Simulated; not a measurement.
# Ge8, PBE: a self-consistent calculation at fixed positions

Program: an electronic-structure code (development build), plane waves with its own PAW datasets. The cell is strained, with displaced atoms. It was generated, and needn't be a real material.

## Input

Lengths are in Å, energies in eV and positions fractional. Keys for the starting density, mixing and convergence are left out.

```yaml
crystal:
  lattice:
    - [-5.560011, -0.007548, -0.000874]
    - [0.000874, 0.000134, 5.562736]
    - [2.787116, 5.551118, -2.780798]
  atoms:
    - { symbol: Ge, position: [0.993079, 0.040314, 0.004263] }
    - { symbol: Ge, position: [0.571854, 0.505649, 0.988041] }
    - { symbol: Ge, position: [0.740323, 0.272596, 0.45139] }
    - { symbol: Ge, position: [0.265444, 0.708623, 0.461883] }
    - { symbol: Ge, position: [0.883357, 0.491152, 0.280058] }
    - { symbol: Ge, position: [0.369903, 0.891411, 0.235953] }
    - { symbol: Ge, position: [0.568622, 0.61873, 0.688905] }
    - { symbol: Ge, position: [0.165965, 0.148676, 0.759107] }
kpoints:
  mp_grid: { grid: [4, 4, 3], shift: [0.0, 0.5, 0.0] }
magnetization:
  spin_polarized: false
scf:
  occupations: { method: fermi_dirac }
  lower_state_search: "off"
hamiltonian:
  pseudopotentials: { kind: paw }
  xc: pbe
basis:
  ecutwfc: 420
```

## Result

- Free energy: -34354.4778 eV per cell, -4294.3097 eV per atom (its zero depends on the PAW datasets)
- Energy extrapolated to zero smearing: -34354.4557 eV per cell
- Valence electrons: 112
- k-points at the start of the run: 24
- Spin: not polarised

Electrons near each atom are the smooth valence density's integral over a sphere (radii in Å: Ge 1.40). The spheres may overlap, only waves up to 11 Å⁻¹ are summed, and the values aren't ionic charges.

| Atom | Electrons |
|---|---|
| Ge 1 | 12.92 |
| Ge 2 | 13.39 |
| Ge 3 | 13.07 |
| Ge 4 | 13.91 |
| Ge 5 | 13.81 |
| Ge 6 | 13.03 |
| Ge 7 | 13.53 |
| Ge 8 | 12.90 |

Long-wave Fourier components of the smooth valence density, as its integral over the cell times exp(-iG·r), in electrons:

| h k l | d, Å | Re | Im |
|---|---|---|---|
| 0 0 1 | 5.547 | -4.22 | -6.60 |
| 1 0 -1 | 4.976 | -0.18 | 6.44 |
| 0 1 0 | 4.973 | -9.46 | 2.54 |
| 0 1 -1 | 4.973 | 3.02 | -6.76 |
| 1 0 0 | 4.965 | -4.82 | -0.29 |
| 1 -1 0 | 3.933 | 1.42 | -5.74 |
| 1 1 -1 | 3.932 | -2.40 | -7.11 |
| 1 -1 -1 | 3.212 | 43.6 | -44.8 |
| 1 1 -2 | 3.211 | 48.4 | 20.9 |
| 1 -1 1 | 3.205 | 26.2 | 39.3 |
| 1 1 0 | 3.205 | 30.7 | -41.7 |
| 1 0 -2 | 3.083 | 2.57 | 2.31 |
| 0 1 1 | 3.080 | 15.5 | -3.14 |
| 0 1 -2 | 3.080 | -10.4 | -0.98 |

This state isn't known to be the ground state.
